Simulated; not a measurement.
# Sn4Co2, a composed functional: a self-consistent calculation at fixed positions

Program: an electronic-structure code (development build), plane waves with its own PAW datasets. The cell is strained, with displaced atoms. It was generated, and needn't be a real material.

## Input

Lengths are in Å, energies in eV and positions fractional. Keys for the starting density, mixing and convergence are left out.

```yaml
crystal:
  lattice:
    - [-3.212499, 3.259629, 2.763816]
    - [3.29693, -3.17865, 2.767843]
    - [3.154899, 3.12105, -2.669363]
  atoms:
    - { symbol: Sn, position: [0.583959, 0.168398, 0.862352] }
    - { symbol: Sn, position: [0.152266, 0.262749, 0.46412] }
    - { symbol: Sn, position: [0.314733, 0.847532, 0.172993] }
    - { symbol: Sn, position: [0.844504, 0.631829, 0.490565] }
    - { symbol: Co, position: [0.261718, 0.240784, 0.013155] }
    - { symbol: Co, position: [0.741332, 0.73045, 0.00273] }
kpoints:
  mp_grid: { grid: [3, 3, 2], shift: [0, 0, 0] }
magnetization:
  spin_polarized: false
scf:
  occupations: { method: fermi_dirac }
hamiltonian:
  pseudopotentials: { kind: paw }
  xc: { preset: r2scan0, exx: 0.278 }
basis:
  ecutwfc: 500
```

## Result

The hybrid ran on the mesh above. Its free energy and density were then corrected to a 4×4×4 mesh, by adding the change that an r2SCAN run showed between the two meshes.

- Free energy: -34406.7788 eV per cell, -5734.4631 eV per atom (its zero depends on the PAW datasets)
- Valence electrons: 90
- k-points at the start of the run: 10
- Spin: not polarised

Electrons near each atom are the smooth valence density's integral over a sphere (radii in Å: Sn 1.40, Co 1.39). The spheres may overlap, only waves up to 11 Å⁻¹ are summed, and the values aren't ionic charges.

| Atom | Electrons |
|---|---|
| Sn 1 | 12.50 |
| Sn 2 | 12.33 |
| Sn 3 | 12.32 |
| Sn 4 | 12.25 |
| Co 5 | 17.08 |
| Co 6 | 16.80 |

Long-wave Fourier components of the smooth valence density, as its integral over the cell times exp(-iG·r), in electrons:

| h k l | d, Å | Re | Im |
|---|---|---|---|
| 1 -1 0 | 4.577 | 20.6 | -14.2 |
| 0 0 1 | 4.493 | 20.4 | -5.81 |
| 0 1 0 | 4.263 | 2.27 | -3.34 |
| 1 0 0 | 4.240 | -3.16 | -4.15 |
| 1 0 -1 | 4.134 | -6.35 | 3.39 |
| 0 1 -1 | 4.117 | 1.32 | 1.29 |
| 1 -1 -1 | 3.224 | 6.64 | -2.25 |
| 1 -1 1 | 3.189 | 11.3 | -4.51 |
| 1 1 -1 | 2.764 | 4.02 | 5.17 |
| 1 -2 0 | 2.583 | -16.1 | 6.29 |
| 0 1 1 | 2.581 | 16.5 | -0.27 |
| 2 -1 0 | 2.568 | 19.5 | 2.82 |
| 1 0 1 | 2.567 | -24.7 | -4.10 |
| 2 -1 -1 | 2.553 | -14.9 | 5.33 |

This state isn't known to be the ground state.
